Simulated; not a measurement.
# CsCd4As3, PBE: a self-consistent calculation at fixed positions

Program: an electronic-structure code (development build), plane waves with its own PAW datasets. The cell matches entry 4326065 of the Crystallography Open Database, at 1.007 times its volume per atom.

## Input

Lengths are in Å, energies in eV and positions fractional. Keys for the starting density, mixing and convergence are left out.

```yaml
crystal:
  lattice:
    - [4.509058, 0.0, 0.0]
    - [0.0, 4.509058, 0.0]
    - [0.0, 0.0, 10.811115]
  atoms:
    - { symbol: Cs, position: [0.0, 0.0, 0.5] }
    - { symbol: Cd, position: [0.0, 0.5, 0.16323] }
    - { symbol: Cd, position: [0.5, 0.0, 0.16323] }
    - { symbol: Cd, position: [0.0, 0.5, 0.83677] }
    - { symbol: Cd, position: [0.5, 0.0, 0.83677] }
    - { symbol: As, position: [0.5, 0.5, 0.3015] }
    - { symbol: As, position: [0.5, 0.5, 0.6985] }
    - { symbol: As, position: [0.0, 0.0, 0.0] }
kpoints:
  mp_grid: { grid: [4, 4, 2], shift: [0.5, 0.5, 0.5] }
magnetization:
  spin_polarized: false
scf:
  occupations: { method: fermi_dirac }
  lower_state_search: "off"
hamiltonian:
  pseudopotentials: { kind: paw }
  xc: pbe
basis:
  ecutwfc: 420
```

## Result

- Free energy: -53259.1813 eV per cell, -6657.3977 eV per atom (its zero depends on the PAW datasets)
- Energy extrapolated to zero smearing: -53259.1810 eV per cell
- Valence electrons: 134
- k-points at the start of the run: 3
- Spin: not polarised

Electrons near each atom are the smooth valence density's integral over a sphere (radii in Å: Cs 1.40, Cd 1.40, As 1.40). The spheres may overlap, only waves up to 11 Å⁻¹ are summed, and the values aren't ionic charges.

| Atom | Electrons |
|---|---|
| Cs 1 | 6.69 |
| Cd 2 | 18.74 |
| Cd 3 | 18.74 |
| Cd 4 | 18.74 |
| Cd 5 | 18.74 |
| As 6 | 14.02 |
| As 7 | 14.02 |
| As 8 | 14.06 |

Long-wave Fourier components of the smooth valence density, as its integral over the cell times exp(-iG·r), in electrons:

| h k l | d, Å | Re | Im |
|---|---|---|---|
| 0 0 1 | 10.811 | 37.1 | 0.00 |
| 0 0 2 | 5.406 | -33.9 | 0.00 |
| 0 1 0 | 4.509 | -7.25 | 0.00 |
| 1 0 0 | 4.509 | -7.25 | 0.00 |
| 0 1 1 | 4.162 | 14.8 | 0.00 |
| 0 1 -1 | 4.162 | 14.8 | 0.00 |
| 1 0 1 | 4.162 | 14.8 | 0.00 |
| 1 0 -1 | 4.162 | 14.8 | 0.00 |
| 0 0 3 | 3.604 | -34.0 | 0.00 |
| 0 1 2 | 3.463 | 32.4 | 0.00 |
| 0 1 -2 | 3.463 | 32.4 | 0.00 |
| 1 0 2 | 3.463 | 32.4 | 0.00 |
| 1 0 -2 | 3.463 | 32.4 | 0.00 |
| 1 1 0 | 3.188 | -21.1 | 0.00 |

This state isn't known to be the ground state.
